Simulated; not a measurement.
# Li2S, PBE: a self-consistent calculation at fixed positions

Program: an electronic-structure code (development build), plane waves with its own PAW datasets. The cell is a known structure type with other elements put in, at an estimated volume. It was generated, and needn't be a real material.

## Input

Lengths are in Å, energies in eV and positions fractional. Keys for the starting density, mixing and convergence are left out.

```yaml
crystal:
  lattice:
    - [0.0, 2.981221, 2.981221]
    - [2.981221, 0.0, 2.981221]
    - [2.981221, 2.981221, 0.0]
  atoms:
    - { symbol: Li, position: [0.25, 0.25, 0.25] }
    - { symbol: Li, position: [0.75, 0.75, 0.75] }
    - { symbol: S, position: [0.0, 0.0, 0.0] }
kpoints:
  mp_grid: { grid: [5, 5, 5], shift: [0.0, 0.0, 0.0] }
magnetization:
  spin_polarized: false
scf:
  occupations: { method: tetrahedron }
  lower_state_search: "off"
hamiltonian:
  pseudopotentials: { kind: paw }
  xc: pbe
basis:
  ecutwfc: 420
```

## Result

- Free energy: -1315.4105 eV per cell, -438.4702 eV per atom (its zero depends on the PAW datasets)
- Valence electrons: 12
- k-points at the start of the run: 10
- Spin: not polarised

Electrons near each atom are the smooth valence density's integral over a sphere (radii in Å: Li 1.40, S 1.32). The spheres may overlap, only waves up to 11 Å⁻¹ are summed, and the values aren't ionic charges.

| Atom | Electrons |
|---|---|
| Li 1 | 2.68 |
| Li 2 | 2.68 |
| S 3 | 5.34 |

Long-wave Fourier components of the smooth valence density, as its integral over the cell times exp(-iG·r), in electrons:

| h k l | d, Å | Re | Im |
|---|---|---|---|
| 0 0 1 | 3.442 | 3.35 | 0.00 |
| 0 1 0 | 3.442 | 3.35 | 0.00 |
| 1 0 0 | 3.442 | 3.35 | 0.00 |
| 1 1 1 | 3.442 | 3.35 | 0.00 |
| 0 1 1 | 2.981 | -1.02 | 0.00 |
| 1 0 1 | 2.981 | -1.02 | 0.00 |
| 1 1 0 | 2.981 | -1.02 | 0.00 |
| 0 1 -1 | 2.108 | 4.03 | 0.00 |
| 1 0 -1 | 2.108 | 4.03 | 0.00 |
| 1 1 2 | 2.108 | 4.03 | 0.00 |
| 1 2 1 | 2.108 | 4.03 | 0.00 |
| 1 -1 0 | 2.108 | 4.03 | 0.00 |
| 2 1 1 | 2.108 | 4.03 | 0.00 |
| 0 1 2 | 1.798 | 0.35 | 0.00 |

This state isn't known to be the ground state.
